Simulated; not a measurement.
# Bi4Se6, a composed functional: a self-consistent calculation at fixed positions

Program: an electronic-structure code (development build), plane waves with its own PAW datasets. The cell is a known structure type with other elements put in, then strained and with its atoms displaced. It was generated, and needn't be a real material.

## Input

Lengths are in Å, energies in eV and positions fractional. Keys for the starting density, mixing and convergence are left out.

```yaml
crystal:
  lattice:
    - [7.263123, 0.005625, -0.001036]
    - [-3.62669, 6.288153, -5.3e-05]
    - [-3.630869, 2.093581, 6.525587]
  atoms:
    - { symbol: Bi, position: [0.323263, 0.679545, 0.061437] }
    - { symbol: Bi, position: [0.173171, 0.855591, 0.463026] }
    - { symbol: Bi, position: [0.604628, 0.356228, 0.919705] }
    - { symbol: Bi, position: [0.839226, 0.1859, 0.538241] }
    - { symbol: Se, position: [0.546769, 0.758282, 0.751609] }
    - { symbol: Se, position: [0.215784, 0.02801, 0.759748] }
    - { symbol: Se, position: [0.948408, 0.43753, 0.767635] }
    - { symbol: Se, position: [0.456433, 0.191977, 0.275295] }
    - { symbol: Se, position: [0.70129, 0.915163, 0.270753] }
    - { symbol: Se, position: [0.063351, 0.530489, 0.261467] }
kpoints:
  mp_grid: { grid: [3, 3, 3], shift: [0.0, 0.5, 0.0] }
magnetization:
  spin_polarized: false
scf:
  occupations: { method: fermi_dirac }
  lower_state_search: "off"
hamiltonian:
  pseudopotentials: { kind: paw }
  xc:
    exchange: { pbe: { weight: 1.0, kappa: 1.046, mu: 0.2011 } }
    correlation: lyp
basis:
  ecutwfc: 420
```

## Result

- Free energy: -82191.1935 eV per cell, -8219.1194 eV per atom (its zero depends on the PAW datasets)
- Energy extrapolated to zero smearing: -82191.1916 eV per cell
- Valence electrons: 156
- k-points at the start of the run: 14
- Spin: not polarised

Electrons near each atom are the smooth valence density's integral over a sphere (radii in Å: Bi 1.40, Se 1.40). The spheres may overlap, only waves up to 11 Å⁻¹ are summed, and the values aren't ionic charges.

| Atom | Electrons |
|---|---|
| Bi 1 | 12.86 |
| Bi 2 | 12.72 |
| Bi 3 | 12.65 |
| Bi 4 | 12.80 |
| Se 5 | 15.04 |
| Se 6 | 15.07 |
| Se 7 | 15.04 |
| Se 8 | 15.17 |
| Se 9 | 15.03 |
| Se 10 | 15.14 |

Long-wave Fourier components of the smooth valence density, as its integral over the cell times exp(-iG·r), in electrons:

| h k l | d, Å | Re | Im |
|---|---|---|---|
| 0 0 1 | 6.525 | -4.40 | 1.61 |
| 1 0 0 | 5.992 | -4.94 | -4.92 |
| 0 1 0 | 5.990 | 4.54 | 2.85 |
| 1 -1 -1 | 5.985 | -1.28 | -10.1 |
| 1 0 -1 | 5.295 | -18.1 | -9.19 |
| 0 1 1 | 5.292 | -20.6 | -0.23 |
| 1 -1 0 | 5.289 | -35.6 | 0.76 |
| 0 1 -1 | 3.863 | -22.9 | 6.20 |
| 1 0 1 | 3.863 | -19.1 | 1.32 |
| 1 -1 -2 | 3.862 | -20.5 | -6.07 |
| 1 1 0 | 3.634 | -2.54 | -7.91 |
| 2 -1 -1 | 3.632 | -3.11 | 10.6 |
| 1 -2 -1 | 3.630 | 11.4 | 11.3 |
| 1 0 -2 | 3.325 | 6.27 | 1.83 |

This state isn't known to be the ground state.
